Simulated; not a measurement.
# HgPb3As2B6Cl4, PBEsol: a self-consistent calculation at fixed positions

Program: an electronic-structure code (development build), plane waves with its own PAW datasets. The cell is a crystal's, with a point defect. It was generated, and needn't be a real material.

## Input

Lengths are in Å, energies in eV and positions fractional. Keys for the starting density, mixing and convergence are left out.

```yaml
crystal:
  lattice:
    - [6.465643, -0.136051, 0.182553]
    - [-0.117267, 5.332859, -0.069297]
    - [0.151759, -0.114174, 9.098353]
  atoms:
    - { symbol: Hg, position: [0.288609, 0.260679, 0.449924] }
    - { symbol: Pb, position: [0.708081, 0.771823, 0.558494] }
    - { symbol: Pb, position: [0.527159, 0.245642, 0.840439] }
    - { symbol: Pb, position: [0.4718, 0.758344, 0.163024] }
    - { symbol: As, position: [0.77597, 0.262139, 0.313435] }
    - { symbol: As, position: [0.225231, 0.741166, 0.690386] }
    - { symbol: B, position: [0.722639, 0.25192, 0.106833] }
    - { symbol: B, position: [0.256307, 0.742923, 0.882471] }
    - { symbol: B, position: [0.592459, 0.011563, 0.365763] }
    - { symbol: B, position: [0.399724, 0.495689, 0.643266] }
    - { symbol: B, position: [0.409377, 0.995817, 0.645543] }
    - { symbol: B, position: [0.590167, 0.487095, 0.344691] }
    - { symbol: Cl, position: [0.24341, 0.246807, 0.086284] }
    - { symbol: Cl, position: [0.751796, 0.741268, 0.907016] }
    - { symbol: Cl, position: [0.888041, 0.243776, 0.662144] }
    - { symbol: Cl, position: [0.108264, 0.752947, 0.3456] }
kpoints:
  mp_grid: { grid: [3, 4, 2], shift: [0.5, 0.0, 0.5] }
magnetization:
  spin_polarized: true
scf:
  occupations: { method: gaussian, width: 0.0128 }
hamiltonian:
  pseudopotentials: { kind: paw }
  xc: pbesol
total_charge: -1
basis:
  ecutwfc: 420
```

## Result

- Free energy: -63694.0480 eV per cell, -3980.8780 eV per atom (its zero depends on the PAW datasets)
- Energy extrapolated to zero smearing: -63694.0472 eV per cell
- Valence electrons: 139
- k-points at the start of the run: 12
- Spin: collinear, with every site's spin moment under 0.01 μB

Electrons near each atom are the smooth valence density's integral over a sphere (radii in Å: Hg 1.40, Pb 1.40, As 1.40, B 1.15, Cl 1.28). The spheres may overlap, only waves up to 11 Å⁻¹ are summed, and the values aren't ionic charges.

| Atom | Electrons |
|---|---|
| Hg 1 | 18.65 |
| Pb 2 | 12.16 |
| Pb 3 | 12.05 |
| Pb 4 | 12.02 |
| As 5 | 15.07 |
| As 6 | 15.18 |
| B 7 | 2.37 |
| B 8 | 2.60 |
| B 9 | 2.91 |
| B 10 | 2.95 |
| B 11 | 2.93 |
| B 12 | 2.99 |
| Cl 13 | 6.15 |
| Cl 14 | 6.16 |
| Cl 15 | 6.20 |
| Cl 16 | 6.18 |

Long-wave Fourier components of the smooth valence density, as its integral over the cell times exp(-iG·r), in electrons:

| h k l | d, Å | Re | Im |
|---|---|---|---|
| 0 0 1 | 9.088 | -25.7 | -0.67 |
| 1 0 0 | 6.457 | -25.7 | -5.94 |
| 1 0 1 | 5.377 | -0.42 | 5.83 |
| 0 1 0 | 5.328 | -0.43 | -6.15 |
| 1 0 -1 | 5.158 | -12.7 | 4.95 |
| 0 1 -1 | 4.645 | 13.9 | 4.63 |
| 0 1 1 | 4.549 | -13.5 | 6.34 |
| 0 0 2 | 4.544 | -7.21 | 3.53 |
| 1 -1 0 | 4.198 | -3.98 | 0.35 |
| 1 1 0 | 4.027 | 2.15 | 3.37 |
| 1 -1 1 | 3.882 | 2.00 | -2.67 |
| 1 0 2 | 3.796 | -8.45 | -5.09 |
| 1 -1 -1 | 3.744 | -15.1 | 0.15 |
| 1 1 1 | 3.695 | -5.88 | -2.33 |

This state isn't known to be the ground state.
